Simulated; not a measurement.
# S2SbRb, PBEsol: a self-consistent calculation at fixed positions

Program: an electronic-structure code (development build), plane waves with its own PAW datasets. The cell is a known structure type with other elements put in, at an estimated volume. It was generated, and needn't be a real material.

## Input

Lengths are in Å, energies in eV and positions fractional. Keys for the starting density, mixing and convergence are left out.

```yaml
crystal:
  lattice:
    - [2.074405, 3.59297, 0.0]
    - [-2.074405, 3.59297, 0.0]
    - [0.0, -2.395314, 7.571906]
  atoms:
    - { symbol: S, position: [0.23382, 0.23382, 0.70146] }
    - { symbol: S, position: [0.76618, 0.76618, 0.29854] }
    - { symbol: Sb, position: [0.5, 0.5, 0.5] }
    - { symbol: Rb, position: [0.0, 0.0, 0.0] }
kpoints:
  mp_grid: { grid: [5, 5, 3], shift: [0.0, 0.0, 0.0] }
magnetization:
  spin_polarized: false
scf:
  occupations: { method: methfessel_paxton, width: 0.0493 }
  lower_state_search: "off"
hamiltonian:
  pseudopotentials: { kind: paw }
  xc: pbesol
basis:
  ecutwfc: 420
```

## Result

- Free energy: -11397.5775 eV per cell, -2849.3944 eV per atom (its zero depends on the PAW datasets)
- Energy extrapolated to zero smearing: -11397.5775 eV per cell
- Valence electrons: 36
- k-points at the start of the run: 24
- Spin: not polarised

Electrons near each atom are the smooth valence density's integral over a sphere (radii in Å: S 1.32, Sb 1.40, Rb 1.40). The spheres may overlap, only waves up to 11 Å⁻¹ are summed, and the values aren't ionic charges.

| Atom | Electrons |
|---|---|
| S 1 | 5.20 |
| S 2 | 5.20 |
| Sb 3 | 12.77 |
| Rb 4 | 7.47 |

Long-wave Fourier components of the smooth valence density, as the integral over the cell of the density times exp(-iG·r), in electrons:

| h k l | d, Å | Re | Im |
|---|---|---|---|
| 0 0 1 | 7.572 | -8.98 | 0.00 |
| 0 0 2 | 3.786 | 9.59 | 0.00 |
| 1 0 0 | 3.549 | -4.16 | 0.00 |
| 0 1 0 | 3.549 | -4.16 | 0.00 |
| 1 1 -1 | 3.549 | -4.16 | 0.00 |
| 1 0 -1 | 3.426 | 8.21 | 0.00 |
| 0 1 -1 | 3.426 | 8.21 | 0.00 |
| 1 1 0 | 3.426 | 8.21 | 0.00 |
| 1 0 1 | 3.036 | 18.1 | 0.00 |
| 0 1 1 | 3.036 | 18.1 | 0.00 |
| 1 1 -2 | 3.036 | 18.1 | 0.00 |
| 0 1 -2 | 2.818 | -2.29 | 0.00 |
| 1 0 -2 | 2.818 | -2.29 | 0.00 |
| 1 1 1 | 2.818 | -2.29 | 0.00 |

This state isn't known to be the ground state.
